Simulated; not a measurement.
# S6B2Tl2, HSE06: a self-consistent calculation at fixed positions

Program: an electronic-structure code (development build), plane waves with its own PAW datasets. The cell is a known structure type with other elements put in, at an estimated volume. It was generated, and needn't be a real material.

## Input

Lengths are in Å, energies in eV and positions fractional. Keys for the starting density, mixing and convergence are left out.

```yaml
crystal:
  lattice:
    - [-2.749688, 0.0, 6.210886]
    - [5.956817, 0.0, 0.0]
    - [1.603564, 5.84891, 3.105443]
  atoms:
    - { symbol: S, position: [0.07831, 0.09689, 0.86722] }
    - { symbol: S, position: [0.94553, 0.46411, 0.13278] }
    - { symbol: B, position: [0.7241, 0.8051, 0.0478] }
    - { symbol: B, position: [0.7719, 0.3529, 0.9522] }
    - { symbol: S, position: [0.51661, 0.96001, 0.10538] }
    - { symbol: S, position: [0.62199, 0.56539, 0.89462] }
    - { symbol: S, position: [0.69343, 0.57983, 0.33474] }
    - { symbol: S, position: [0.02817, 0.41457, 0.66526] }
    - { symbol: Tl, position: [0.11348, 0.0855, 0.35108] }
    - { symbol: Tl, position: [0.46456, 0.93658, 0.64892] }
kpoints:
  mp_grid: { grid: [2, 2, 2], shift: [0, 0, 0] }
magnetization:
  spin_polarized: false
scf:
  occupations: { method: fermi_dirac }
hamiltonian:
  pseudopotentials: { kind: paw }
  xc: hse06
basis:
  ecutwfc: 420
```

## Result

The hybrid ran on the mesh above. Its free energy and density were then corrected to a 4×4×3 mesh, by adding the change that a PBE run showed between the two meshes.

- Free energy: -28625.8141 eV per cell, -2862.5814 eV per atom (its zero depends on the PAW datasets)
- Valence electrons: 68
- k-points at the start of the run: 6
- Spin: not polarised

Electrons near each atom are the smooth valence density's integral over a sphere (radii in Å: S 1.32, B 1.15, Tl 1.40). The spheres may overlap, only waves up to 11 Å⁻¹ are summed, and the values aren't ionic charges.

| Atom | Electrons |
|---|---|
| S 1 | 5.29 |
| S 2 | 5.29 |
| B 3 | 2.98 |
| B 4 | 2.98 |
| S 5 | 5.47 |
| S 6 | 5.47 |
| S 7 | 5.30 |
| S 8 | 5.30 |
| Tl 9 | 11.13 |
| Tl 10 | 11.13 |

Long-wave Fourier components of the smooth valence density, as the integral over the cell of the density times exp(-iG·r), in electrons:

| h k l | d, Å | Re | Im |
|---|---|---|---|
| 0 0 1 | 5.849 | 1.08 | 0.00 |
| 1 0 0 | 5.486 | 1.02 | 2.06 |
| 1 0 1 | 5.486 | 1.02 | 2.06 |
| 0 1 0 | 4.938 | 9.15 | -1.67 |
| 0 1 1 | 4.938 | -9.15 | 1.67 |
| 1 -1 1 | 3.925 | -5.05 | -9.79 |
| 1 -1 -1 | 3.925 | 5.05 | 9.79 |
| 1 0 2 | 3.302 | -1.39 | 13.7 |
| 1 0 -1 | 3.302 | -1.39 | 13.7 |
| 2 -1 0 | 3.213 | 12.3 | -1.58 |
| 2 -1 1 | 3.213 | -12.3 | 1.58 |
| 0 1 -1 | 3.171 | -3.98 | 0.35 |
| 0 1 2 | 3.171 | 3.98 | -0.35 |
| 2 0 1 | 3.105 | -7.36 | 6.86 |

This state isn't known to be the ground state.
